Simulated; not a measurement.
# Cs2Zr2Ag2Se6, r2SCAN: a self-consistent calculation at fixed positions

Program: an electronic-structure code (development build), plane waves with its own PAW datasets. The cell is a known structure type with other elements put in, at an estimated volume. It was generated, and needn't be a real material.

## Input

Lengths are in Å, energies in eV and positions fractional. Keys for the starting density, mixing and convergence are left out.

```yaml
crystal:
  lattice:
    - [4.010263, 0.0, 0.0]
    - [2.005132, -8.138173, 0.0]
    - [0.0, 0.0, -10.495731]
  atoms:
    - { symbol: Cs, position: [0.74457, 0.51086, 0.75] }
    - { symbol: Cs, position: [0.25543, 0.48914, 0.25] }
    - { symbol: Zr, position: [0.0, 0.0, 0.0] }
    - { symbol: Zr, position: [0.0, 0.0, 0.5] }
    - { symbol: Ag, position: [0.46521, 0.06958, 0.75] }
    - { symbol: Ag, position: [0.53479, 0.93042, 0.25] }
    - { symbol: Se, position: [0.38538, 0.22924, 0.9511] }
    - { symbol: Se, position: [0.61462, 0.77076, 0.4511] }
    - { symbol: Se, position: [0.61462, 0.77076, 0.0489] }
    - { symbol: Se, position: [0.38538, 0.22924, 0.5489] }
    - { symbol: Se, position: [0.05833, 0.88334, 0.75] }
    - { symbol: Se, position: [0.94167, 0.11666, 0.25] }
kpoints:
  mp_grid: { grid: [5, 3, 2], shift: [0.0, 0.5, 0.5] }
magnetization:
  spin_polarized: false
scf:
  occupations: { method: fermi_dirac }
  lower_state_search: "off"
hamiltonian:
  pseudopotentials: { kind: paw }
  xc: r2scan
basis:
  ecutwfc: 500
```

## Result

- Free energy: -67853.2178 eV per cell, -5654.4348 eV per atom (its zero depends on the PAW datasets)
- Energy extrapolated to zero smearing: -67853.2111 eV per cell
- Valence electrons: 176
- k-points at the start of the run: 8
- Spin: not polarised

Electrons near each atom are the smooth valence density's integral over a sphere (radii in Å: Cs 1.40, Zr 1.40, Ag 1.40, Se 1.40). The spheres may overlap, only waves up to 11 Å⁻¹ are summed, and the values aren't ionic charges.

| Atom | Electrons |
|---|---|
| Cs 1 | 6.70 |
| Cs 2 | 6.70 |
| Zr 3 | 9.72 |
| Zr 4 | 9.72 |
| Ag 5 | 18.35 |
| Ag 6 | 18.35 |
| Se 7 | 15.15 |
| Se 8 | 15.15 |
| Se 9 | 15.15 |
| Se 10 | 15.15 |
| Se 11 | 15.22 |
| Se 12 | 15.22 |

Long-wave Fourier components of the smooth valence density, as its integral over the cell times exp(-iG·r), in electrons:

| h k l | d, Å | Re | Im |
|---|---|---|---|
| 0 1 0 | 8.138 | 68.8 | 0.00 |
| 0 1 1 | 6.431 | 11.6 | 0.00 |
| 0 1 -1 | 6.431 | -11.6 | 0.00 |
| 0 0 2 | 5.248 | -8.96 | 0.00 |
| 0 1 2 | 4.410 | -15.6 | 0.00 |
| 0 1 -2 | 4.410 | -15.6 | 0.00 |
| 0 2 0 | 4.069 | -3.21 | 0.00 |
| 1 0 0 | 3.894 | -28.6 | 0.00 |
| 1 1 0 | 3.894 | -28.6 | 0.00 |
| 0 2 1 | 3.794 | 2.52 | 0.00 |
| 0 2 -1 | 3.794 | -2.52 | 0.00 |
| 1 0 1 | 3.651 | 16.4 | 0.00 |
| 1 0 -1 | 3.651 | -16.4 | 0.00 |
| 1 1 1 | 3.651 | -16.4 | 0.00 |

This state isn't known to be the ground state.
